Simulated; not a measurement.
# Cl2S8Ru4As2, PBE: a self-consistent calculation at fixed positions

Program: an electronic-structure code (development build), plane waves with its own PAW datasets. The cell is a known structure type with other elements put in, then strained and with its atoms displaced. It was generated, and needn't be a real material.

## Input

Lengths are in Å, energies in eV and positions fractional. Keys for the starting density, mixing and convergence are left out.

```yaml
crystal:
  lattice:
    - [7.47384, 0.121645, 0.259273]
    - [0.116551, 7.412709, -0.144454]
    - [0.081094, -0.109745, 5.435141]
  atoms:
    - { symbol: Cl, position: [0.241859, 0.238074, 0.852409] }
    - { symbol: Cl, position: [0.748717, 0.749793, 0.128041] }
    - { symbol: S, position: [0.200877, 0.535373, 0.31184] }
    - { symbol: S, position: [0.799008, 0.062355, 0.706208] }
    - { symbol: S, position: [0.788294, 0.482408, 0.705452] }
    - { symbol: S, position: [0.20652, 0.938696, 0.290714] }
    - { symbol: Ru, position: [0.015404, 0.998343, 0.960542] }
    - { symbol: Ru, position: [0.988554, 0.529081, 0.976289] }
    - { symbol: S, position: [0.447743, 0.752452, 0.657403] }
    - { symbol: S, position: [0.552223, 0.269467, 0.310992] }
    - { symbol: S, position: [0.064937, 0.765396, 0.756876] }
    - { symbol: S, position: [0.926691, 0.254396, 0.236234] }
    - { symbol: Ru, position: [0.266698, 0.249881, 0.344307] }
    - { symbol: Ru, position: [0.732312, 0.750223, 0.665629] }
    - { symbol: As, position: [0.231874, 0.741124, 0.501515] }
    - { symbol: As, position: [0.74218, 0.263323, 0.494293] }
kpoints:
  mp_grid: { grid: [3, 3, 4], shift: [0.0, 0.0, 0.0] }
magnetization:
  spin_polarized: false
scf:
  occupations: { method: cold, width: 0.0549 }
  lower_state_search: "off"
hamiltonian:
  pseudopotentials: { kind: paw }
  xc: pbe
basis:
  ecutwfc: 420
```

## Result

- Free energy: -42586.6551 eV per cell, -2661.6659 eV per atom (its zero depends on the PAW datasets)
- Energy extrapolated to zero smearing: -42586.6555 eV per cell
- Valence electrons: 156
- k-points at the start of the run: 19
- Spin: not polarised

Electrons near each atom are the smooth valence density's integral over a sphere (radii in Å: Cl 1.28, S 1.32, Ru 1.40, As 1.40). The spheres may overlap, only waves up to 11 Å⁻¹ are summed, and the values aren't ionic charges.

| Atom | Electrons |
|---|---|
| Cl 1 | 6.14 |
| Cl 2 | 6.18 |
| S 3 | 6.24 |
| S 4 | 5.92 |
| S 5 | 6.28 |
| S 6 | 5.94 |
| Ru 7 | 15.60 |
| Ru 8 | 15.35 |
| S 9 | 6.11 |
| S 10 | 6.35 |
| S 11 | 6.72 |
| S 12 | 5.90 |
| Ru 13 | 15.41 |
| Ru 14 | 15.65 |
| As 15 | 16.74 |
| As 16 | 16.29 |

Long-wave Fourier components of the smooth valence density, as its integral over the cell times exp(-iG·r), in electrons:

| h k l | d, Å | Re | Im |
|---|---|---|---|
| 1 0 0 | 7.466 | 32.4 | -0.02 |
| 0 1 0 | 7.405 | -1.99 | 3.45 |
| 0 0 1 | 5.426 | -15.6 | 5.57 |
| 1 1 0 | 5.347 | 0.20 | 0.69 |
| 1 -1 0 | 5.172 | 1.62 | -7.99 |
| 1 0 1 | 4.499 | 5.94 | 6.94 |
| 0 1 -1 | 4.465 | 28.2 | -0.01 |
| 0 1 1 | 4.293 | -22.4 | 4.72 |
| 1 0 -1 | 4.287 | 48.6 | -3.89 |
| 1 -1 1 | 3.869 | 16.6 | 0.37 |
| 1 1 1 | 3.821 | -14.7 | -1.79 |
| 1 1 -1 | 3.796 | -21.5 | -1.26 |
| 2 0 0 | 3.733 | -32.4 | -4.75 |
| 0 2 0 | 3.703 | -33.7 | -2.87 |

This state isn't known to be the ground state.
